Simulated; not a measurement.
# SiTe4, a composed functional: a self-consistent calculation at fixed positions

Program: an electronic-structure code (development build), plane waves with its own PAW datasets. The cell is a known structure type with other elements put in, then strained and with its atoms displaced. It was generated, and needn't be a real material.

## Input

Lengths are in Å, energies in eV and positions fractional. Keys for the starting density, mixing and convergence are left out.

```yaml
crystal:
  lattice:
    - [-3.66095, 3.659313, 3.680623]
    - [3.648534, -3.664952, 3.673846]
    - [3.650325, 3.654327, -3.686262]
  atoms:
    - { symbol: Si, position: [0.04973, 0.018709, 0.0832] }
    - { symbol: Te, position: [0.365445, 0.35409, 0.370902] }
    - { symbol: Te, position: [0.638514, 0.953721, 0.986841] }
    - { symbol: Te, position: [0.032176, 0.007669, 0.64726] }
    - { symbol: Te, position: [0.993178, 0.663902, 0.007912] }
kpoints:
  mp_grid: { grid: [2, 2, 2], shift: [0, 0, 0] }
magnetization:
  spin_polarized: false
scf:
  occupations: { method: gaussian, width: 0.0866 }
hamiltonian:
  pseudopotentials: { kind: paw }
  xc: { preset: r2scan0, exx: 0.274 }
basis:
  ecutwfc: 500
```

## Result

The hybrid ran on the mesh above. Its free energy and density were then corrected to a 4×4×4 mesh, by adding the change that an r2SCAN run showed between the two meshes.

- Free energy: -28610.9292 eV per cell, -5722.1858 eV per atom (its zero depends on the PAW datasets)
- Valence electrons: 68
- k-points at the start of the run: 8
- Spin: not polarised

Electrons near each atom are the smooth valence density's integral over a sphere (radii in Å: Si 1.40, Te 1.40). The spheres may overlap, only waves up to 11 Å⁻¹ are summed, and the values aren't ionic charges.

| Atom | Electrons |
|---|---|
| Si 1 | 4.97 |
| Te 2 | 14.42 |
| Te 3 | 14.06 |
| Te 4 | 13.89 |
| Te 5 | 14.36 |

Long-wave Fourier components of the smooth valence density, as its integral over the cell times exp(-iG·r), in electrons:

| h k l | d, Å | Re | Im |
|---|---|---|---|
| 0 1 -1 | 5.190 | 12.5 | 5.87 |
| 1 0 -1 | 5.189 | 11.2 | 4.18 |
| 1 0 0 | 5.182 | 11.1 | -2.67 |
| 1 -1 0 | 5.174 | 17.0 | -2.91 |
| 0 1 0 | 5.172 | 13.3 | 3.59 |
| 0 0 1 | 5.159 | 11.2 | 0.07 |
| 1 1 -1 | 3.677 | -28.2 | -0.06 |
| 1 -1 1 | 3.657 | -22.6 | 1.35 |
| 1 -1 -1 | 3.649 | -21.2 | 1.92 |
| 1 1 -2 | 2.999 | -2.79 | 24.9 |
| 2 0 -1 | 2.999 | -5.94 | -19.7 |
| 0 2 -1 | 2.995 | -5.87 | -18.4 |
| 2 -1 0 | 2.991 | -5.33 | -27.1 |
| 1 -2 1 | 2.990 | -0.88 | 23.1 |

This state isn't known to be the ground state.
